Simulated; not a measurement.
# Bi4Au8, r2SCAN: a self-consistent calculation at fixed positions

Program: an electronic-structure code (development build), plane waves with its own PAW datasets. The cell is a slab in vacuum. It was generated, and needn't be a real material.

## Input

Lengths are in Å, energies in eV and positions fractional. Keys for the starting density, mixing and convergence are left out.

```yaml
crystal:
  lattice:
    - [5.599612, 0.0, 0.0]
    - [0.011728, 5.613044, 0.0]
    - [0.0, 0.0, 23.92632887]
  atoms:
    - { symbol: Bi, position: [0.950539, 0.064758, 0.35525718] }
    - { symbol: Bi, position: [0.431227, 0.571244, 0.52399292] }
    - { symbol: Bi, position: [0.451897, 0.066619, 0.44447956] }
    - { symbol: Bi, position: [0.925265, 0.543447, 0.60428511] }
    - { symbol: Au, position: [0.700348, 0.564332, 0.39949062] }
    - { symbol: Au, position: [0.166475, 0.040907, 0.56528911] }
    - { symbol: Au, position: [0.907597, 0.297105, 0.47483581] }
    - { symbol: Au, position: [0.402318, 0.804961, 0.64440052] }
    - { symbol: Au, position: [0.9143, 0.794147, 0.48072934] }
    - { symbol: Au, position: [0.41755, 0.304098, 0.64474283] }
    - { symbol: Au, position: [0.189571, 0.576519, 0.39494989] }
    - { symbol: Au, position: [0.691213, 0.064662, 0.56300102] }
kpoints:
  mp_grid: { grid: [3, 3, 1], shift: [0.5, 0.5, 0.0] }
magnetization:
  spin_polarized: false
scf:
  occupations: { method: fermi_dirac, width: 0.0966 }
  lower_state_search: "off"
hamiltonian:
  pseudopotentials: { kind: paw }
  xc: r2scan
efield:
  axis: 3
  dipole_correction: true
basis:
  ecutwfc: 500
```

## Result

- Free energy: -154948.0357 eV per cell, -12912.3363 eV per atom (its zero depends on the PAW datasets)
- Energy extrapolated to zero smearing: -154947.9335 eV per cell
- Valence electrons: 212
- k-points at the start of the run: 5
- Spin: not polarised

Electrons near each atom are the smooth valence density's integral over a sphere (radii in Å: Bi 1.40, Au 1.40). The spheres may overlap, only waves up to 11 Å⁻¹ are summed, and the values aren't ionic charges.

| Atom | Electrons |
|---|---|
| Bi 1 | 12.65 |
| Bi 2 | 12.71 |
| Bi 3 | 12.70 |
| Bi 4 | 12.66 |
| Au 5 | 17.89 |
| Au 6 | 17.92 |
| Au 7 | 17.94 |
| Au 8 | 17.81 |
| Au 9 | 17.95 |
| Au 10 | 17.79 |
| Au 11 | 17.77 |
| Au 12 | 17.91 |

Long-wave Fourier components of the smooth valence density, as its integral over the cell times exp(-iG·r), in electrons:

| h k l | d, Å | Re | Im |
|---|---|---|---|
| 0 0 1 | 23.926 | -175 | 11.1 |
| 0 0 2 | 11.963 | 86.6 | -11.7 |
| 0 0 3 | 7.975 | -1.03 | 1.21 |
| 0 0 4 | 5.982 | -40.2 | 10.8 |
| 0 1 0 | 5.613 | 0.66 | 2.25 |
| 1 0 0 | 5.600 | 3.16 | 1.77 |
| 0 1 1 | 5.465 | 2.13 | 7.21 |
| 0 1 -1 | 5.465 | -5.65 | -10.7 |
| 1 0 1 | 5.452 | 7.73 | -31.6 |
| 1 0 -1 | 5.452 | -22.0 | 19.1 |
| 0 1 2 | 5.082 | -2.17 | -18.6 |
| 0 1 -2 | 5.082 | 12.8 | 18.8 |
| 1 0 2 | 5.072 | -3.14 | 44.9 |
| 1 0 -2 | 5.072 | 33.6 | -13.9 |

This state isn't known to be the ground state.
